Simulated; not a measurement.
# Si2MoSe3Sc3, a composed functional: a self-consistent calculation at fixed positions

Program: an electronic-structure code (development build), plane waves with its own PAW datasets. The cell is a stack of two films. It was generated, and needn't be a real material.

## Input

Lengths are in Å, energies in eV and positions fractional. Keys for the starting density, mixing and convergence are left out.

```yaml
crystal:
  lattice:
    - [3.731087, -0.007227, 0.107807]
    - [1.871802, -3.192238, 0.121666]
    - [0.445862, -0.323604, 15.347476]
  atoms:
    - { symbol: Si, position: [0.363704, 0.450613, 0.079603] }
    - { symbol: Si, position: [0.690968, 0.798679, 0.080248] }
    - { symbol: Mo, position: [0.012661, 0.037795, 0.199638] }
    - { symbol: Se, position: [0.969167, 0.857206, 0.338912] }
    - { symbol: Se, position: [0.303412, 0.146617, 0.573148] }
    - { symbol: Se, position: [0.660604, 0.519466, 0.806977] }
    - { symbol: Sc, position: [0.704895, 0.502804, 0.470872] }
    - { symbol: Sc, position: [0.982715, 0.762879, 0.693736] }
    - { symbol: Sc, position: [0.238532, 0.226448, 0.911169] }
kpoints:
  mp_grid: { grid: [6, 6, 2], shift: [0.0, 0.5, 0.0] }
magnetization:
  spin_polarized: false
scf:
  occupations: { method: gaussian, width: 0.0132 }
  lower_state_search: "off"
hamiltonian:
  pseudopotentials: { kind: paw }
  xc: { exchange: b88, correlation: lda }
basis:
  ecutwfc: 420
```

## Result

- Free energy: -29372.1250 eV per cell, -3263.5694 eV per atom (its zero depends on the PAW datasets)
- Energy extrapolated to zero smearing: -29372.1247 eV per cell
- Valence electrons: 103
- k-points at the start of the run: 36
- Spin: not polarised

Electrons near each atom are the smooth valence density's integral over a sphere (radii in Å: Si 1.40, Mo 1.40, Se 1.40, Sc 1.40). The spheres may overlap, only waves up to 11 Å⁻¹ are summed, and the values aren't ionic charges.

| Atom | Electrons |
|---|---|
| Si 1 | 4.13 |
| Si 2 | 4.11 |
| Mo 3 | 12.67 |
| Se 4 | 15.34 |
| Se 5 | 15.35 |
| Se 6 | 15.39 |
| Sc 7 | 9.59 |
| Sc 8 | 9.62 |
| Sc 9 | 9.59 |

Long-wave Fourier components of the smooth valence density, as its integral over the cell times exp(-iG·r), in electrons:

| h k l | d, Å | Re | Im |
|---|---|---|---|
| 0 0 1 | 15.318 | -11.1 | 5.45 |
| 0 0 2 | 7.659 | -9.37 | 4.32 |
| 0 0 3 | 5.106 | -10.5 | 6.64 |
| 0 0 4 | 3.829 | -5.92 | -10.2 |
| 1 1 0 | 3.220 | 1.21 | -6.31 |
| 1 0 0 | 3.214 | 13.4 | 1.15 |
| 1 1 1 | 3.197 | 14.5 | -18.5 |
| 0 1 0 | 3.187 | 4.61 | 0.37 |
| 1 0 1 | 3.164 | -2.32 | -17.3 |
| 0 1 1 | 3.146 | 1.13 | -22.3 |
| 1 0 -1 | 3.127 | -4.45 | 16.6 |
| 1 1 -1 | 3.107 | -7.98 | 12.8 |
| 0 1 -1 | 3.094 | -10.9 | 14.3 |
| 0 0 5 | 3.064 | 4.11 | 10.9 |

This state isn't known to be the ground state.
